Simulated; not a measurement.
# F3Cr, PBE with spin-orbit coupling: a self-consistent calculation at fixed positions

Program: an electronic-structure code (development build), plane waves with its own PAW datasets. The cell is a known structure type with other elements put in, then strained and with its atoms displaced. It was generated, and needn't be a real material.

## Input

Lengths are in Å, energies in eV and positions fractional. Keys for the starting density, mixing and convergence are left out.

```yaml
crystal:
  lattice:
    - [3.852847, 0.021354, 0.050037]
    - [0.021354, 3.870104, 0.073301]
    - [0.050037, 0.073301, 3.854405]
  atoms:
    - { symbol: F, position: [0.505873, 0.002509, 0.999354] }
    - { symbol: F, position: [0.022419, 0.465614, 0.996486] }
    - { symbol: F, position: [0.0267, 0.995223, 0.527353] }
    - { symbol: Cr, position: [0.974817, 0.015216, 0.969497], spin: 3, spin_axis: [0.01298, 0.01901, 0.99974] }
kpoints:
  mp_grid: { grid: [5, 5, 5], shift: [0.5, 0.5, 0.0] }
magnetization:
  noncollinear: true
  spin_orbit: true
scf:
  occupations: { method: fermi_dirac }
hamiltonian:
  pseudopotentials: { kind: paw_fr }
  xc: pbe
basis:
  ecutwfc: 420
```

## Result

- Free energy: -5804.4888 eV per cell, -1451.1222 eV per atom (its zero depends on the PAW datasets)
- Energy extrapolated to zero smearing: -5804.4876 eV per cell
- Valence electrons: 35
- k-points at the start of the run: 125
- Spin: spinor wavefunctions
- Total spin moment of the cell: about (1.5, -1.8, 1.9) μB

Electrons near each atom are the smooth valence density's integral over a sphere (radii in Å: F 0.96, Cr 1.40). The spheres may overlap, only waves up to 11 Å⁻¹ are summed, and the values aren't ionic charges. The spin moments are the program's own, under a smooth weight round each atom that overlaps its neighbours', so an atom can show some of a neighbour's spin and they needn't add up to the total.

| Atom | Electrons | Spin moment (x, y, z), μB |
|---|---|---|
| F 1 | 6.76 | 0.17, -0.22, 0.22 |
| F 2 | 6.76 | 0.18, -0.23, 0.23 |
| F 3 | 6.78 | 0.20, -0.25, 0.26 |
| Cr 4 | 14.67 | 1.24, -1.56, 1.58 |

Long-wave Fourier components of the smooth valence density, as its integral over the cell times exp(-iG·r), in electrons:

| h k l | d, Å | Re | Im |
|---|---|---|---|
| 0 1 0 | 3.868 | 16.6 | -2.24 |
| 1 0 0 | 3.852 | 16.2 | 0.01 |
| 0 0 1 | 3.851 | 16.4 | 3.21 |
| 0 1 1 | 2.782 | 3.69 | 0.29 |
| 1 0 1 | 2.759 | 3.22 | 4.36 |
| 1 1 0 | 2.744 | 3.44 | -0.29 |
| 1 -1 0 | 2.715 | 3.40 | 3.13 |
| 1 0 -1 | 2.689 | 3.37 | -0.94 |
| 0 1 -1 | 2.679 | 3.27 | -4.61 |
| 1 1 1 | 2.284 | -6.02 | 3.10 |
| 1 -1 -1 | 2.228 | -5.58 | 2.34 |
| 1 -1 1 | 2.211 | -6.05 | 6.36 |
| 1 1 -1 | 2.188 | -5.83 | -1.12 |
| 0 2 0 | 1.934 | 17.5 | 0.54 |

This state isn't known to be the ground state.
